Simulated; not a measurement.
# VTiO2, a composed functional: a self-consistent calculation at fixed positions

Program: an electronic-structure code (development build), plane waves with its own PAW datasets. The cell is a known structure type with other elements put in, at an estimated volume. It was generated, and needn't be a real material.

## Input

Lengths are in Å, energies in eV and positions fractional. Keys for the starting density, mixing and convergence are left out.

```yaml
crystal:
  lattice:
    - [0.71316763, -2.89259, 0.0]
    - [0.71316763, -1.35837651, -2.55380119]
    - [5.50957013, 2.89259, 0.0]
  atoms:
    - { symbol: V, position: [0.0, 0.0, 0.0], spin: 2.0 }
    - { symbol: Ti, position: [0.0, 0.5, 0.5], spin: -1.0 }
    - { symbol: O, position: [0.222, 0.889, 0.333] }
    - { symbol: O, position: [0.778, 0.111, 0.667] }
kpoints:
  mp_grid: { grid: [7, 7, 3], shift: [0, 0, 0] }
magnetization:
  spin_polarized: true
scf:
  occupations: { method: fermi_dirac }
hamiltonian:
  pseudopotentials: { kind: paw }
  xc: { exchange: pbesol, correlation: pbesol, exx: { coeff: 0.358 } }
basis:
  ecutwfc: 420
```

## Result

- Free energy: -6510.3903 eV per cell, -1627.5976 eV per atom (its zero depends on the PAW datasets)
- Energy extrapolated to zero smearing: -6510.3895 eV per cell
- Valence electrons: 37
- k-points at the start of the run: 44
- Spin: collinear
- Total spin moment of the cell: about 1.9 μB

Electrons near each atom are the smooth valence density's integral over a sphere (radii in Å: V 1.40, Ti 1.40, O 0.95). The spheres may overlap, only waves up to 11 Å⁻¹ are summed, and the values aren't ionic charges. The spin moments are the program's own, from other spheres that don't overlap.

| Atom | Electrons | Spin moment, μB |
|---|---|---|
| V 1 | 12.22 | 1.95 |
| Ti 2 | 11.93 | -0.65 |
| O 3 | 5.90 | -0.01 |
| O 4 | 5.90 | -0.01 |

Long-wave Fourier components of the smooth valence density, as its integral over the cell times exp(-iG·r), in electrons:

| h k l | d, Å | Re | Im |
|---|---|---|---|
| 0 0 1 | 5.980 | -4.44 | 0.00 |
| 0 0 2 | 2.990 | 11.0 | 0.00 |
| 0 1 0 | 2.554 | 7.12 | 0.00 |
| 1 0 -1 | 2.554 | 7.09 | 0.00 |
| 1 1 0 | 2.554 | 7.15 | 0.00 |
| 0 1 1 | 2.479 | 14.7 | 0.00 |
| 1 0 0 | 2.479 | 14.7 | 0.00 |
| 1 1 -1 | 2.479 | 14.7 | 0.00 |
| 0 1 -1 | 2.236 | 5.31 | 0.00 |
| 1 0 -2 | 2.236 | 5.36 | 0.00 |
| 1 1 1 | 2.236 | 5.43 | 0.00 |
| 0 1 2 | 2.095 | -5.11 | 0.00 |
| 1 0 1 | 2.095 | -5.16 | 0.00 |
| 1 1 -2 | 2.095 | -5.25 | 0.00 |

This state isn't known to be the ground state.
